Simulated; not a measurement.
# Au8Mg4, PBE: a self-consistent calculation at fixed positions

Program: an electronic-structure code (development build), plane waves with its own PAW datasets. The cell is a known structure type with other elements put in, then strained and with its atoms displaced. It was generated, and needn't be a real material.

## Input

Lengths are in Å, energies in eV and positions fractional. Keys for the starting density, mixing and convergence are left out.

```yaml
crystal:
  lattice:
    - [7.037121, 0.071722, -0.062895]
    - [0.042369, 4.305642, -0.138301]
    - [-0.073644, -0.274128, 8.132766]
  atoms:
    - { symbol: Au, position: [0.266875, 0.283061, 0.346944] }
    - { symbol: Au, position: [0.202102, 0.769717, 0.896953] }
    - { symbol: Au, position: [0.834891, 0.221007, 0.140488] }
    - { symbol: Au, position: [0.728809, 0.737525, 0.554872] }
    - { symbol: Au, position: [0.990774, 0.280179, 0.641691] }
    - { symbol: Au, position: [0.441974, 0.756906, 0.201548] }
    - { symbol: Au, position: [0.533581, 0.215907, 0.790263] }
    - { symbol: Au, position: [0.991399, 0.682525, 0.270806] }
    - { symbol: Mg, position: [0.137304, 0.272159, 0.057628] }
    - { symbol: Mg, position: [0.390932, 0.791434, 0.588539] }
    - { symbol: Mg, position: [0.594177, 0.19697, 0.432574] }
    - { symbol: Mg, position: [0.889855, 0.669132, 0.881656] }
kpoints:
  mp_grid: { grid: [3, 4, 3], shift: [0.0, 0.0, 0.5] }
magnetization:
  spin_polarized: false
scf:
  occupations: { method: fermi_dirac }
  lower_state_search: "off"
hamiltonian:
  pseudopotentials: { kind: paw }
  xc: pbe
basis:
  ecutwfc: 420
```

## Result

- Free energy: -112889.2677 eV per cell, -9407.4390 eV per atom (its zero depends on the PAW datasets)
- Energy extrapolated to zero smearing: -112889.2127 eV per cell
- Valence electrons: 192
- k-points at the start of the run: 19
- Spin: not polarised

Electrons near each atom are the smooth valence density's integral over a sphere (radii in Å: Au 1.40, Mg 1.40). The spheres may overlap, only waves up to 11 Å⁻¹ are summed, and the values aren't ionic charges.

| Atom | Electrons |
|---|---|
| Au 1 | 17.98 |
| Au 2 | 17.95 |
| Au 3 | 17.98 |
| Au 4 | 17.96 |
| Au 5 | 17.72 |
| Au 6 | 17.73 |
| Au 7 | 17.69 |
| Au 8 | 17.92 |
| Mg 9 | 9.61 |
| Mg 10 | 9.14 |
| Mg 11 | 9.36 |
| Mg 12 | 9.27 |

Long-wave Fourier components of the smooth valence density, as its integral over the cell times exp(-iG·r), in electrons:

| h k l | d, Å | Re | Im |
|---|---|---|---|
| 0 0 1 | 8.119 | -5.96 | -10.9 |
| 1 0 0 | 7.035 | 9.55 | -4.09 |
| 1 0 -1 | 5.362 | 22.1 | -7.65 |
| 1 0 1 | 5.273 | 5.41 | -17.9 |
| 0 1 0 | 4.298 | -5.12 | -1.19 |
| 0 0 2 | 4.059 | -18.7 | -6.14 |
| 0 1 -1 | 3.906 | 0.47 | -1.99 |
| 0 1 1 | 3.700 | 1.62 | 7.59 |
| 1 1 0 | 3.699 | -12.6 | -2.60 |
| 1 -1 0 | 3.637 | -20.7 | 4.14 |
| 1 0 -2 | 3.542 | -22.5 | 15.2 |
| 2 0 0 | 3.518 | 10.3 | 9.99 |
| 1 0 2 | 3.490 | 26.7 | -2.20 |
| 1 1 -1 | 3.453 | 25.3 | -0.28 |

This state isn't known to be the ground state.
